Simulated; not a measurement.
# ScOHCl2, a composed functional: a self-consistent calculation at fixed positions

Program: an electronic-structure code (development build), plane waves with its own PAW datasets. The system is an isolated atom, molecule or cluster in a periodic box.

## Input

Lengths are in Å, energies in eV and positions fractional. Keys for the starting density, mixing and convergence are left out.

```yaml
crystal:
  lattice:
    - [16.957928, 0.0, 0.0]
    - [0.0, 16.957928, 0.0]
    - [0.0, 0.0, 16.957928]
  atoms:
    - { symbol: Sc, position: [0.5, 0.5, 0.5] }
    - { symbol: O, position: [0.641007153, 0.5, 0.5] }
    - { symbol: H, position: [0.665184635, 0.5, 0.551893133] }
    - { symbol: Cl, position: [0.426550878, 0.627217612, 0.5] }
    - { symbol: Cl, position: [0.426550878, 0.372782388, 0.5] }
kpoints:
  mp_grid: { grid: [1, 1, 1], shift: [0, 0, 0] }
magnetization:
  spin_polarized: false
scf:
  occupations: { method: fermi_dirac }
hamiltonian:
  pseudopotentials: { kind: paw }
  xc:
    exchange: pbe
    correlation: pbe
    exx: { coeff: 0.376, omega: 0.259 }
total_charge: -1
basis:
  ecutwfc: 420
```

## Result

- Free energy: -4886.5573 eV per cell, -977.3115 eV per atom (its zero depends on the PAW datasets)
- Valence electrons: 33
- k-points at the start of the run: 1
- Spin: not polarised

Electrons near each atom are the smooth valence density's integral over a sphere (radii in Å: Sc 1.40, O 0.95, H 0.66, Cl 1.28). The spheres may overlap, only waves up to 11 Å⁻¹ are summed, and the values aren't ionic charges.

| Atom | Electrons |
|---|---|
| Sc 1 | 9.23 |
| O 2 | 5.77 |
| H 3 | 1.06 |
| Cl 4 | 6.22 |
| Cl 5 | 6.22 |

Long-wave Fourier components of the smooth valence density, as its integral over the cell times exp(-iG·r), in electrons:

| h k l | d, Å | Re | Im |
|---|---|---|---|
| 0 0 1 | 16.958 | -32.2 | 0.26 |
| 0 1 0 | 16.958 | -27.9 | 0.00 |
| 1 0 0 | 16.958 | -27.9 | -0.69 |
| 0 1 1 | 11.991 | 27.2 | -0.25 |
| 0 1 -1 | 11.991 | 27.2 | 0.25 |
| 1 0 1 | 11.991 | 27.0 | 0.48 |
| 1 0 -1 | 11.991 | 27.4 | 0.79 |
| 1 1 0 | 11.991 | 23.4 | -1.30 |
| 1 -1 0 | 11.991 | 23.4 | -1.30 |
| 1 1 1 | 9.791 | -22.7 | 1.45 |
| 1 1 -1 | 9.791 | -23.1 | 1.16 |
| 1 -1 1 | 9.791 | -22.7 | 1.45 |
| 1 -1 -1 | 9.791 | -23.1 | 1.16 |
| 0 0 2 | 8.479 | 30.0 | -0.46 |

This state isn't known to be the ground state.
